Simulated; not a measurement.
# Li2Fe2Pb2O8, PBE +U: a self-consistent calculation at fixed positions

Program: an electronic-structure code (development build), plane waves with its own PAW datasets. The cell is a known structure type with other elements put in, at an estimated volume. It was generated, and needn't be a real material.

## Input

Lengths are in Å, energies in eV and positions fractional. Keys for the starting density, mixing and convergence are left out.

```yaml
crystal:
  lattice:
    - [3.13109546, 4.74868321, 0.0]
    - [3.13109546, -4.74868321, 0.0]
    - [0.0, 0.0, -6.91285488]
  atoms:
    - { symbol: Li, position: [0.6637, 0.3363, 0.75] }
    - { symbol: Li, position: [0.3363, 0.6637, 0.25] }
    - { symbol: Fe, position: [0.0, 0.0, 0.0], spin: 4.0 }
    - { symbol: Fe, position: [0.0, 0.0, 0.5], spin: -4.0 }
    - { symbol: Pb, position: [0.35663, 0.64337, 0.75] }
    - { symbol: Pb, position: [0.64337, 0.35663, 0.25] }
    - { symbol: O, position: [0.72025, 0.76075, 0.75] }
    - { symbol: O, position: [0.27975, 0.23925, 0.25] }
    - { symbol: O, position: [0.76075, 0.72025, 0.25] }
    - { symbol: O, position: [0.23925, 0.27975, 0.75] }
    - { symbol: O, position: [0.246, 0.754, 0.96772] }
    - { symbol: O, position: [0.754, 0.246, 0.46772] }
    - { symbol: O, position: [0.754, 0.246, 0.03228] }
    - { symbol: O, position: [0.246, 0.754, 0.53228] }
kpoints:
  mp_grid: { grid: [4, 4, 3], shift: [0.5, 0.5, 0.0] }
magnetization:
  spin_polarized: true
scf:
  occupations: { method: fermi_dirac }
  lower_state_search: "off"
hamiltonian:
  pseudopotentials: { kind: paw }
  xc: pbe
  hubbard:
    projectors: all-electron-ortho-atomic
    sites: [{ species: Fe, l: d, u_eff: 2.8 }]
basis:
  ecutwfc: 420
```

## Result

- Free energy: -37707.0052 eV per cell, -2693.3575 eV per atom (its zero depends on the PAW datasets)
- Energy extrapolated to zero smearing: -37706.9857 eV per cell
- Valence electrons: 114
- k-points at the start of the run: 16
- Spin: collinear
- Total spin moment of the cell: about 0.0 μB

Electrons near each atom are the smooth valence density's integral over a sphere (radii in Å: Li 1.40, Fe 1.40, Pb 1.40, O 0.95). The spheres may overlap, only waves up to 11 Å⁻¹ are summed, and the values aren't ionic charges. The spin moments are the program's own, from other spheres that don't overlap.

| Atom | Electrons | Spin moment, μB |
|---|---|---|
| Li 1 | 2.73 | 0.00 |
| Li 2 | 2.73 | 0.00 |
| Fe 3 | 14.49 | 3.99 |
| Fe 4 | 14.49 | -3.99 |
| Pb 5 | 13.35 | 0.00 |
| Pb 6 | 13.35 | 0.00 |
| O 7 | 5.66 | 0.00 |
| O 8 | 5.66 | 0.00 |
| O 9 | 5.66 | 0.00 |
| O 10 | 5.66 | 0.00 |
| O 11 | 5.71 | 0.12 |
| O 12 | 5.71 | -0.12 |
| O 13 | 5.71 | 0.12 |
| O 14 | 5.71 | -0.12 |

Long-wave Fourier components of the smooth valence density, as its integral over the cell times exp(-iG·r), in electrons:

| h k l | d, Å | Re | Im |
|---|---|---|---|
| 0 1 0 | 5.228 | 10.8 | 0.00 |
| 1 0 0 | 5.228 | 10.8 | 0.00 |
| 1 -1 0 | 4.749 | 18.9 | 0.00 |
| 0 1 1 | 4.170 | -15.8 | 0.00 |
| 0 1 -1 | 4.170 | 15.8 | 0.00 |
| 1 0 1 | 4.170 | 15.8 | 0.00 |
| 1 0 -1 | 4.170 | -15.8 | 0.00 |
| 1 -1 1 | 3.914 | -19.1 | 0.00 |
| 1 -1 -1 | 3.914 | 19.1 | 0.00 |
| 0 0 2 | 3.456 | 1.69 | 0.00 |
| 1 1 0 | 3.131 | 41.9 | 0.00 |
| 0 1 2 | 2.883 | 34.0 | 0.00 |
| 0 1 -2 | 2.883 | 34.0 | 0.00 |
| 1 0 2 | 2.883 | 34.0 | 0.00 |

This state isn't known to be the ground state.
